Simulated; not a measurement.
# CsTa3O10Ca2, a composed functional: a self-consistent calculation at fixed positions

Program: an electronic-structure code (development build), plane waves with its own PAW datasets. The cell is strained, with displaced atoms. It was generated, and needn't be a real material.

## Input

Lengths are in Å, energies in eV and positions fractional. Keys for the starting density, mixing and convergence are left out.

```yaml
crystal:
  lattice:
    - [3.7315797, 0.00241578, -0.01897148]
    - [0.00241578, 3.83628621, -0.01473688]
    - [-0.07485633, -0.05814776, 15.00755889]
  atoms:
    - { symbol: Cs, position: [0.48578005, 0.4937527, 0.50011673] }
    - { symbol: Ta, position: [0.98495312, 0.00042751, 0.00206108] }
    - { symbol: Ta, position: [0.01484812, 0.01069586, 0.28447355] }
    - { symbol: Ta, position: [0.00803837, 0.00267316, 0.72645776] }
    - { symbol: O, position: [0.0071165, 0.51221586, 0.2540579] }
    - { symbol: O, position: [0.48586924, 0.98284555, 0.25745378] }
    - { symbol: O, position: [0.99611111, 0.49925943, 0.74523635] }
    - { symbol: O, position: [0.4939459, 0.99346011, 0.74473543] }
    - { symbol: O, position: [0.00311663, 0.00592379, 0.12034871] }
    - { symbol: O, position: [0.00030347, 0.99507561, 0.87169797] }
    - { symbol: O, position: [0.99782102, 0.98078377, 0.3891536] }
    - { symbol: O, position: [0.9821257, 0.99733039, 0.60695777] }
    - { symbol: Ca, position: [0.51789216, 0.49804129, 0.1451532] }
    - { symbol: Ca, position: [0.48993483, 0.51584256, 0.85409547] }
    - { symbol: O, position: [0.02054116, 0.49994119, 0.9987815] }
    - { symbol: O, position: [0.49930494, 0.00370658, 0.00040192] }
kpoints:
  mp_grid: { grid: [5, 5, 2], shift: [0.5, 0.5, 0.5] }
magnetization:
  spin_polarized: false
scf:
  occupations: { method: gaussian, width: 0.0272 }
  lower_state_search: "off"
hamiltonian:
  pseudopotentials: { kind: paw }
  xc: { exchange: r2scan, correlation: pbe }
basis:
  ecutwfc: 500
```

## Result

- Free energy: -44863.6559 eV per cell, -2803.9785 eV per atom (its zero depends on the PAW datasets)
- Energy extrapolated to zero smearing: -44863.6559 eV per cell
- Valence electrons: 128
- k-points at the start of the run: 25
- Spin: not polarised

Electrons near each atom are the smooth valence density's integral over a sphere (radii in Å: Cs 1.40, Ta 1.40, O 0.95, Ca 1.40). The spheres may overlap, only waves up to 11 Å⁻¹ are summed, and the values aren't ionic charges.

| Atom | Electrons |
|---|---|
| Cs 1 | 6.71 |
| Ta 2 | 13.02 |
| Ta 3 | 13.27 |
| Ta 4 | 12.60 |
| O 5 | 5.90 |
| O 6 | 5.97 |
| O 7 | 5.93 |
| O 8 | 5.99 |
| O 9 | 5.92 |
| O 10 | 5.85 |
| O 11 | 6.09 |
| O 12 | 5.79 |
| Ca 13 | 8.38 |
| Ca 14 | 8.42 |
| O 15 | 5.93 |
| O 16 | 6.01 |

Long-wave Fourier components of the smooth valence density, as its integral over the cell times exp(-iG·r), in electrons:

| h k l | d, Å | Re | Im |
|---|---|---|---|
| 0 0 1 | 15.007 | 21.5 | 0.20 |
| 0 0 2 | 7.503 | -16.0 | 1.28 |
| 0 0 3 | 5.002 | 10.3 | -1.66 |
| 0 1 0 | 3.836 | 27.3 | 1.42 |
| 0 0 4 | 3.752 | 23.4 | -3.78 |
| 1 0 0 | 3.731 | 26.9 | -1.36 |
| 0 1 -1 | 3.724 | 0.72 | -0.21 |
| 0 1 1 | 3.710 | 0.47 | -0.02 |
| 1 0 -1 | 3.630 | 1.07 | 0.21 |
| 1 0 1 | 3.613 | 0.28 | 0.36 |
| 0 1 -2 | 3.426 | -3.42 | -1.70 |
| 0 1 2 | 3.405 | -6.20 | 0.02 |
| 1 0 -2 | 3.355 | -6.47 | 0.79 |
| 1 0 2 | 3.328 | -3.06 | 2.16 |

This state isn't known to be the ground state.
